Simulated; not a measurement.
# ErRh, PBE: a self-consistent calculation at fixed positions

Program: an electronic-structure code (development build), plane waves with its own PAW datasets. The cell matches entry 1524190 of the Crystallography Open Database, at 1.047 times its volume per atom.

## Input

Lengths are in Å, energies in eV and positions fractional. Keys for the starting density, mixing and convergence are left out.

```yaml
crystal:
  lattice:
    - [3.41269664, 0.0, 0.0]
    - [0.0, 3.41269664, 0.0]
    - [0.0, 0.0, 3.41269664]
  atoms:
    - { symbol: Er, position: [0.0, 0.0, 0.0] }
    - { symbol: Rh, position: [0.5, 0.5, 0.5] }
kpoints:
  mp_grid: { grid: [5, 5, 5], shift: [0.5, 0.5, 0.5] }
magnetization:
  spin_polarized: true
scf:
  occupations: { method: cold, width: 0.0112 }
hamiltonian:
  pseudopotentials: { kind: paw }
  xc: pbe
basis:
  ecutwfc: 420
```

## Result

- Free energy: -18491.4218 eV per cell, -9245.7109 eV per atom (its zero depends on the PAW datasets)
- Energy extrapolated to zero smearing: -18491.4218 eV per cell
- Valence electrons: 39
- k-points at the start of the run: 63 (the crystal's symmetry wasn't imposed)
- Spin: collinear
- Total spin moment of the cell: about 2.7 μB

Electrons near each atom are the smooth valence density's integral over a sphere (radii in Å: Er 1.40, Rh 1.40). The spheres may overlap, only waves up to 11 Å⁻¹ are summed, and the values aren't ionic charges. The spin moments are the program's own, from other spheres that don't overlap.

| Atom | Electrons | Spin moment, μB |
|---|---|---|
| Er 1 | 20.05 | 2.65 |
| Rh 2 | 16.19 | 0.04 |

Long-wave Fourier components of the smooth valence density, as its integral over the cell times exp(-iG·r), in electrons:

| h k l | d, Å | Re | Im |
|---|---|---|---|
| 0 0 1 | 3.413 | 3.78 | 0.00 |
| 0 1 0 | 3.413 | 3.78 | 0.00 |
| 1 0 0 | 3.413 | 3.78 | 0.00 |
| 0 1 1 | 2.413 | 20.9 | 0.00 |
| 0 1 -1 | 2.413 | 20.9 | 0.00 |
| 1 0 1 | 2.413 | 20.9 | 0.00 |
| 1 0 -1 | 2.413 | 20.9 | 0.00 |
| 1 1 0 | 2.413 | 20.9 | 0.00 |
| 1 -1 0 | 2.413 | 20.9 | 0.00 |
| 1 1 1 | 1.970 | 3.55 | 0.00 |
| 1 1 -1 | 1.970 | 3.55 | 0.00 |
| 1 -1 1 | 1.970 | 3.55 | 0.00 |
| 1 -1 -1 | 1.970 | 3.55 | 0.00 |
| 0 0 2 | 1.706 | 13.2 | 0.00 |

This state isn't known to be the ground state. An open f shell has many self-consistent states, and a run often ends in a higher one.
